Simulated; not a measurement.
# Bi2Br6W, PBE: a self-consistent calculation at fixed positions

Program: an electronic-structure code (development build), plane waves with its own PAW datasets. The cell is a known structure type with other elements put in, then strained and with its atoms displaced. It was generated, and needn't be a real material.

## Input

Lengths are in Å, energies in eV and positions fractional. Keys for the starting density, mixing and convergence are left out.

```yaml
crystal:
  lattice:
    - [0.064744, 5.057257, 5.082264]
    - [5.041688, 0.057459, 5.089549]
    - [5.082529, 5.105383, 0.016618]
  atoms:
    - { symbol: Bi, position: [0.272864, 0.223036, 0.278099] }
    - { symbol: Bi, position: [0.724311, 0.767027, 0.776809] }
    - { symbol: Br, position: [0.74082, 0.253337, 0.242834] }
    - { symbol: Br, position: [0.29167, 0.727922, 0.246088] }
    - { symbol: Br, position: [0.223235, 0.757891, 0.750522] }
    - { symbol: Br, position: [0.781638, 0.21902, 0.736428] }
    - { symbol: Br, position: [0.246099, 0.252291, 0.760738] }
    - { symbol: Br, position: [0.741613, 0.752443, 0.267369] }
    - { symbol: W, position: [0.017255, 0.011354, 0.005216] }
kpoints:
  mp_grid: { grid: [3, 3, 3], shift: [0.0, 0.5, 0.5] }
magnetization:
  spin_polarized: false
scf:
  occupations: { method: fermi_dirac }
  lower_state_search: "off"
hamiltonian:
  pseudopotentials: { kind: paw }
  xc: pbe
basis:
  ecutwfc: 420
```

## Result

- Free energy: -51877.2339 eV per cell, -5764.1371 eV per atom (its zero depends on the PAW datasets)
- Energy extrapolated to zero smearing: -51877.0879 eV per cell
- Valence electrons: 86
- k-points at the start of the run: 14
- Spin: not polarised

Electrons near each atom are the smooth valence density's integral over a sphere (radii in Å: Bi 1.40, Br 1.40, W 1.40). The spheres may overlap, only waves up to 11 Å⁻¹ are summed, and the values aren't ionic charges.

| Atom | Electrons |
|---|---|
| Bi 1 | 12.54 |
| Bi 2 | 12.54 |
| Br 3 | 6.13 |
| Br 4 | 6.04 |
| Br 5 | 6.06 |
| Br 6 | 6.06 |
| Br 7 | 6.14 |
| Br 8 | 6.01 |
| W 9 | 12.39 |

Long-wave Fourier components of the smooth valence density, as its integral over the cell times exp(-iG·r), in electrons:

| h k l | d, Å | Re | Im |
|---|---|---|---|
| 1 1 1 | 5.888 | 10.6 | -2.41 |
| 0 0 1 | 5.863 | 11.1 | -0.34 |
| 0 1 0 | 5.799 | 15.3 | -0.62 |
| 1 0 0 | 5.788 | 7.82 | -1.11 |
| 1 1 0 | 5.077 | -2.20 | -2.98 |
| 1 0 1 | 5.052 | -1.41 | 4.79 |
| 0 1 1 | 5.029 | -1.94 | 3.38 |
| 1 1 2 | 3.602 | 18.4 | -10.1 |
| 2 1 1 | 3.584 | 18.8 | -1.52 |
| 1 2 1 | 3.582 | 18.9 | -3.07 |
| 0 1 -1 | 3.578 | 19.0 | 1.54 |
| 1 0 -1 | 3.565 | 18.8 | -1.06 |
| 1 -1 0 | 3.527 | 19.3 | 1.43 |
| 2 2 1 | 3.069 | 5.19 | -2.79 |

This state isn't known to be the ground state.
